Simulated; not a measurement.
# SmN, PBE +U with spin-orbit coupling: a self-consistent calculation at fixed positions

Program: an electronic-structure code (development build), plane waves with its own PAW datasets. The cell is a known structure type with other elements put in, at an estimated volume. It was generated, and needn't be a real material.

## Input

Lengths are in Å, energies in eV and positions fractional. Keys for the starting density, mixing and convergence are left out.

```yaml
crystal:
  lattice:
    - [0.0, 2.45986182, 2.45986182]
    - [2.45986182, 0.0, 2.45986182]
    - [2.45986182, 2.45986182, 0.0]
  atoms:
    - { symbol: Sm, position: [0.0, 0.0, 0.0] }
    - { symbol: "N", position: [0.5, 0.5, 0.5] }
kpoints:
  mp_grid: { grid: [6, 6, 6], shift: [0.0, 0.0, 0.0] }
magnetization:
  noncollinear: true
  spin_orbit: true
scf:
  occupations: { method: fermi_dirac }
hamiltonian:
  pseudopotentials: { kind: paw_fr }
  xc: pbe
  hubbard:
    projectors: all-electron-ortho-atomic
    sites: [{ species: Sm, l: f, u: 4.72, j: 0.55 }]
basis:
  ecutwfc: 420
```

## Result

- Free energy: -8636.1290 eV per cell, -4318.0645 eV per atom (its zero depends on the PAW datasets)
- Energy extrapolated to zero smearing: -8636.0793 eV per cell
- Valence electrons: 21
- k-points at the start of the run: 112 (the crystal's symmetry wasn't imposed)
- Spin: spinor wavefunctions, with every site's spin moment under 0.01 μB

Electrons near each atom are the smooth valence density's integral over a sphere (radii in Å: Sm 1.40, N 1.02). The spheres may overlap, only waves up to 11 Å⁻¹ are summed, and the values aren't ionic charges.

| Atom | Electrons |
|---|---|
| Sm 1 | 13.90 |
| N 2 | 4.82 |

Eigenvalues of the Hubbard occupation matrices (spin and orbital together):

- Sm 1 4f: 0.00 0.00 0.01 0.01 0.01 0.01 0.01 0.01 0.69 0.69 0.96 0.96 0.99 0.99

Long-wave Fourier components of the smooth valence density, as its integral over the cell times exp(-iG·r), in electrons:

| h k l | d, Å | Re | Im |
|---|---|---|---|
| 0 0 1 | 2.840 | 4.90 | 0.00 |
| 0 1 0 | 2.840 | 4.90 | 0.00 |
| 1 0 0 | 2.840 | 4.90 | 0.00 |
| 1 1 1 | 2.840 | 4.89 | 0.00 |
| 0 1 1 | 2.460 | 9.85 | 0.00 |
| 1 0 1 | 2.460 | 9.85 | 0.00 |
| 1 1 0 | 2.460 | 9.85 | 0.00 |
| 0 1 -1 | 1.739 | 5.31 | 0.00 |
| 1 0 -1 | 1.739 | 5.31 | 0.00 |
| 1 1 2 | 1.739 | 5.31 | 0.00 |
| 1 2 1 | 1.739 | 5.31 | 0.00 |
| 1 -1 0 | 1.739 | 5.31 | 0.00 |
| 2 1 1 | 1.739 | 5.31 | 0.00 |
| 0 1 2 | 1.483 | 1.57 | 0.00 |

A later search on this cell and these settings reached a lower state, so the state above isn't the ground state. An open f shell has many self-consistent states, and a run often ends in a higher one.
